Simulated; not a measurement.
# N2Si2Ge2, a composed functional: a self-consistent calculation at fixed positions

Program: an electronic-structure code (development build), plane waves with its own PAW datasets. The cell is a known structure type with other elements put in, at an estimated volume. It was generated, and needn't be a real material.

## Input

Lengths are in Å, energies in eV and positions fractional. Keys for the starting density, mixing and convergence are left out.

```yaml
crystal:
  lattice:
    - [3.696745, 0.0, 0.0]
    - [0.0, 3.696745, 0.0]
    - [0.0, 0.0, 5.834356]
  atoms:
    - { symbol: "N", position: [0.75, 0.25, 0.0] }
    - { symbol: "N", position: [0.25, 0.75, 0.0] }
    - { symbol: Si, position: [0.25, 0.25, 0.175] }
    - { symbol: Si, position: [0.75, 0.75, 0.825] }
    - { symbol: Ge, position: [0.25, 0.25, 0.679] }
    - { symbol: Ge, position: [0.75, 0.75, 0.321] }
kpoints:
  mp_grid: { grid: [3, 3, 2], shift: [0, 0, 0] }
magnetization:
  spin_polarized: false
scf:
  occupations: { method: cold, width: 0.083 }
hamiltonian:
  pseudopotentials: { kind: paw }
  xc:
    exchange: pbe
    correlation: pbe
    exx: { coeff: 0.173, omega: 0.209 }
basis:
  ecutwfc: 420
```

## Result

The hybrid ran on the mesh above. Its free energy and density were then corrected to a 5×5×3 mesh, by adding the change that a PBE run showed between the two meshes.

- Free energy: -10626.3262 eV per cell, -1771.0544 eV per atom (its zero depends on the PAW datasets)
- Valence electrons: 46
- k-points at the start of the run: 6
- Spin: not polarised

Electrons near each atom are the smooth valence density's integral over a sphere (radii in Å: N 1.02, Si 1.40, Ge 1.40). The spheres may overlap, only waves up to 11 Å⁻¹ are summed, and the values aren't ionic charges.

| Atom | Electrons |
|---|---|
| N 1 | 4.88 |
| N 2 | 4.88 |
| Si 3 | 3.57 |
| Si 4 | 3.57 |
| Ge 5 | 12.63 |
| Ge 6 | 12.63 |

Long-wave Fourier components of the smooth valence density, as its integral over the cell times exp(-iG·r), in electrons:

| h k l | d, Å | Re | Im |
|---|---|---|---|
| 0 0 1 | 5.834 | 0.88 | 0.00 |
| 0 1 1 | 3.123 | 15.6 | 0.00 |
| 0 1 -1 | 3.123 | -15.6 | 0.00 |
| 1 0 1 | 3.123 | 15.6 | 0.00 |
| 1 0 -1 | 3.123 | -15.6 | 0.00 |
| 0 0 2 | 2.917 | -6.18 | 0.00 |
| 1 1 0 | 2.614 | -12.7 | 0.00 |
| 1 -1 0 | 2.614 | 12.7 | 0.00 |
| 1 1 1 | 2.385 | 12.3 | 0.00 |
| 1 1 -1 | 2.385 | 12.3 | 0.00 |
| 1 -1 1 | 2.385 | -12.3 | 0.00 |
| 1 -1 -1 | 2.385 | -12.3 | 0.00 |
| 0 1 2 | 2.290 | -12.9 | 0.00 |
| 0 1 -2 | 2.290 | 12.9 | 0.00 |

This state isn't known to be the ground state.
